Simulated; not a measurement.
# SrAs, r2SCAN: a self-consistent calculation at fixed positions

Program: an electronic-structure code (development build), plane waves with its own PAW datasets. The system is an isolated atom, molecule or cluster in a periodic box.

## Input

Lengths are in Å, energies in eV and positions fractional. Keys for the starting density, mixing and convergence are left out.

```yaml
crystal:
  lattice:
    - [12.887259, 0.0, 0.0]
    - [0.0, 13.796868, 0.0]
    - [0.0, 0.0, 13.592172]
  atoms:
    - { symbol: Sr, position: [0.678581, 0.8292, 0.311221] }
    - { symbol: As, position: [0.458538, 0.688962, 0.513085] }
kpoints:
  mp_grid: { grid: [1, 1, 1], shift: [0.0, 0.0, 0.0] }
magnetization:
  spin_polarized: false
scf:
  occupations: { method: fermi_dirac, width: 0.0908 }
  lower_state_search: "off"
hamiltonian:
  pseudopotentials: { kind: paw }
  xc: r2scan
basis:
  ecutwfc: 500
```

## Result

- Free energy: -8414.2009 eV per cell, -4207.1005 eV per atom (its zero depends on the PAW datasets)
- Energy extrapolated to zero smearing: -8414.0205 eV per cell
- Valence electrons: 25
- k-points at the start of the run: 1
- Spin: not polarised

Electrons near each atom are the smooth valence density's integral over a sphere (radii in Å: Sr 1.40, As 1.40). The spheres may overlap, only waves up to 11 Å⁻¹ are summed, and the values aren't ionic charges.

| Atom | Electrons |
|---|---|
| Sr 1 | 7.84 |
| As 2 | 13.52 |

Long-wave Fourier components of the smooth valence density, as its integral over the cell times exp(-iG·r), in electrons:

| h k l | d, Å | Re | Im |
|---|---|---|---|
| 0 1 0 | 13.797 | -1.25 | 21.9 |
| 0 0 1 | 13.592 | -18.3 | -7.21 |
| 1 0 0 | 12.887 | -18.4 | 4.30 |
| 0 1 1 | 9.683 | 9.84 | -20.6 |
| 0 1 -1 | 9.683 | -2.06 | -12.1 |
| 1 1 0 | 9.418 | 0.13 | -11.3 |
| 1 -1 0 | 9.418 | 6.83 | 21.4 |
| 1 0 1 | 9.352 | 22.9 | 3.13 |
| 1 0 -1 | 9.352 | 7.98 | -1.50 |
| 1 1 1 | 7.741 | -4.07 | 19.5 |
| 1 1 -1 | 7.741 | -6.66 | 3.00 |
| 1 -1 1 | 7.741 | 1.52 | -20.8 |
| 1 -1 -1 | 7.741 | -8.59 | -12.2 |
| 0 2 0 | 6.898 | -14.3 | -2.95 |

This state isn't known to be the ground state.
